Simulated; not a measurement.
# MnO2H2, a composed functional: a self-consistent calculation at fixed positions

Program: an electronic-structure code (development build), plane waves with its own PAW datasets. The cell is a known structure type with other elements put in, at an estimated volume. It was generated, and needn't be a real material.

## Input

Lengths are in Å, energies in eV and positions fractional. Keys for the starting density, mixing and convergence are left out.

```yaml
crystal:
  lattice:
    - [1.52695197, 2.64475552, 0.0]
    - [-1.52695197, 2.64475552, 0.0]
    - [0.0, 0.0, 4.63236883]
  atoms:
    - { symbol: Mn, position: [0.0, 0.0, 0.0] }
    - { symbol: O, position: [0.3333, 0.3334, 0.2216] }
    - { symbol: O, position: [0.6667, 0.6666, 0.7784] }
    - { symbol: H, position: [0.3333, 0.3334, 0.4303] }
    - { symbol: H, position: [0.6667, 0.6666, 0.5697] }
kpoints:
  mp_grid: { grid: [7, 7, 4], shift: [0.0, 0.0, 0.5] }
magnetization:
  spin_polarized: false
scf:
  occupations: { method: gaussian, width: 0.0445 }
  lower_state_search: "off"
hamiltonian:
  pseudopotentials: { kind: paw }
  xc: { exchange: { slater: 0.69, rpbe: 0.31 }, correlation: pbesol }
basis:
  ecutwfc: 420
```

## Result

- Free energy: -4987.2154 eV per cell, -997.4431 eV per atom (its zero depends on the PAW datasets)
- Energy extrapolated to zero smearing: -4987.2109 eV per cell
- Valence electrons: 29
- k-points at the start of the run: 56
- Spin: not polarised

Electrons near each atom are the smooth valence density's integral over a sphere (radii in Å: Mn 1.40, O 0.95, H 0.66). The spheres may overlap, only waves up to 11 Å⁻¹ are summed, and the values aren't ionic charges.

| Atom | Electrons |
|---|---|
| Mn 1 | 15.04 |
| O 2 | 5.84 |
| O 3 | 5.84 |
| H 4 | 1.05 |
| H 5 | 1.05 |

Long-wave Fourier components of the smooth valence density, as its integral over the cell times exp(-iG·r), in electrons:

| h k l | d, Å | Re | Im |
|---|---|---|---|
| 0 0 1 | 4.632 | 13.2 | 0.00 |
| 0 1 0 | 2.645 | 5.13 | 0.00 |
| 1 0 0 | 2.645 | 5.14 | 0.00 |
| 1 1 0 | 2.645 | 5.14 | 0.00 |
| 0 0 2 | 2.316 | 2.24 | 0.00 |
| 0 1 1 | 2.297 | 1.98 | 0.00 |
| 0 1 -1 | 2.297 | 14.6 | 0.00 |
| 1 0 1 | 2.297 | 1.98 | 0.00 |
| 1 0 -1 | 2.297 | 14.6 | 0.00 |
| 1 1 1 | 2.297 | 14.6 | 0.00 |
| 1 1 -1 | 2.297 | 1.98 | 0.00 |
| 0 1 2 | 1.742 | 7.54 | 0.00 |
| 0 1 -2 | 1.742 | 9.53 | 0.00 |
| 1 0 2 | 1.742 | 7.54 | 0.00 |

This state isn't known to be the ground state.
